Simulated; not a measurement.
# NiCl2, HSE06: a self-consistent calculation at fixed positions

Program: an electronic-structure code (development build), plane waves with its own PAW datasets. The cell is a known structure type with other elements put in, at an estimated volume. It was generated, and needn't be a real material.

## Input

Lengths are in Å, energies in eV and positions fractional. Keys for the starting density, mixing and convergence are left out.

```yaml
crystal:
  lattice:
    - [3.574561, 0.0, 0.0]
    - [-1.787281, 3.095663, 0.0]
    - [-1.787281, 1.031888, 5.403622]
  atoms:
    - { symbol: Ni, position: [0.0, 0.0, 0.0], spin: 2.0 }
    - { symbol: Cl, position: [0.25, 0.75, 0.75] }
    - { symbol: Cl, position: [0.75, 0.25, 0.25] }
kpoints:
  mp_grid: { grid: [4, 4, 2], shift: [0, 0, 0] }
magnetization:
  spin_polarized: true
scf:
  occupations: { method: gaussian, width: 0.042 }
hamiltonian:
  pseudopotentials: { kind: paw }
  xc: hse06
basis:
  ecutwfc: 420
```

## Result

The hybrid ran on the mesh above. Its free energy and density were then corrected to a 6×6×4 mesh, by adding the change that a PBE run showed between the two meshes.

- Free energy: -8001.4236 eV per cell, -2667.1412 eV per atom (its zero depends on the PAW datasets)
- Valence electrons: 32
- k-points at the start of the run: 14
- Spin: collinear
- Total spin moment of the cell: about 2.0 μB

Electrons near each atom are the smooth valence density's integral over a sphere (radii in Å: Ni 1.38, Cl 1.28). The spheres may overlap, only waves up to 11 Å⁻¹ are summed, and the values aren't ionic charges. The spin moments are the program's own, from other spheres that don't overlap.

| Atom | Electrons | Spin moment, μB |
|---|---|---|
| Ni 1 | 17.05 | 1.71 |
| Cl 2 | 6.26 | 0.13 |
| Cl 3 | 6.26 | 0.13 |

Long-wave Fourier components of the smooth valence density, as its integral over the cell times exp(-iG·r), in electrons:

| h k l | d, Å | Re | Im |
|---|---|---|---|
| 0 0 1 | 5.404 | 16.1 | 0.00 |
| 1 0 0 | 3.041 | 13.5 | 0.00 |
| 1 -1 -1 | 3.041 | 13.5 | 0.00 |
| 0 1 0 | 3.041 | 13.5 | 0.00 |
| 1 0 -1 | 2.892 | 6.53 | 0.00 |
| 0 1 1 | 2.892 | 6.53 | 0.00 |
| 1 -1 0 | 2.892 | 6.53 | 0.00 |
| 0 0 2 | 2.702 | 6.87 | 0.00 |
| 1 0 1 | 2.460 | 17.0 | 0.00 |
| 0 1 -1 | 2.460 | 17.0 | 0.00 |
| 1 -1 -2 | 2.460 | 17.0 | 0.00 |
| 0 1 2 | 2.239 | 11.3 | 0.00 |
| 1 0 -2 | 2.239 | 11.3 | 0.00 |
| 1 -1 1 | 2.239 | 11.3 | 0.00 |

This state isn't known to be the ground state.
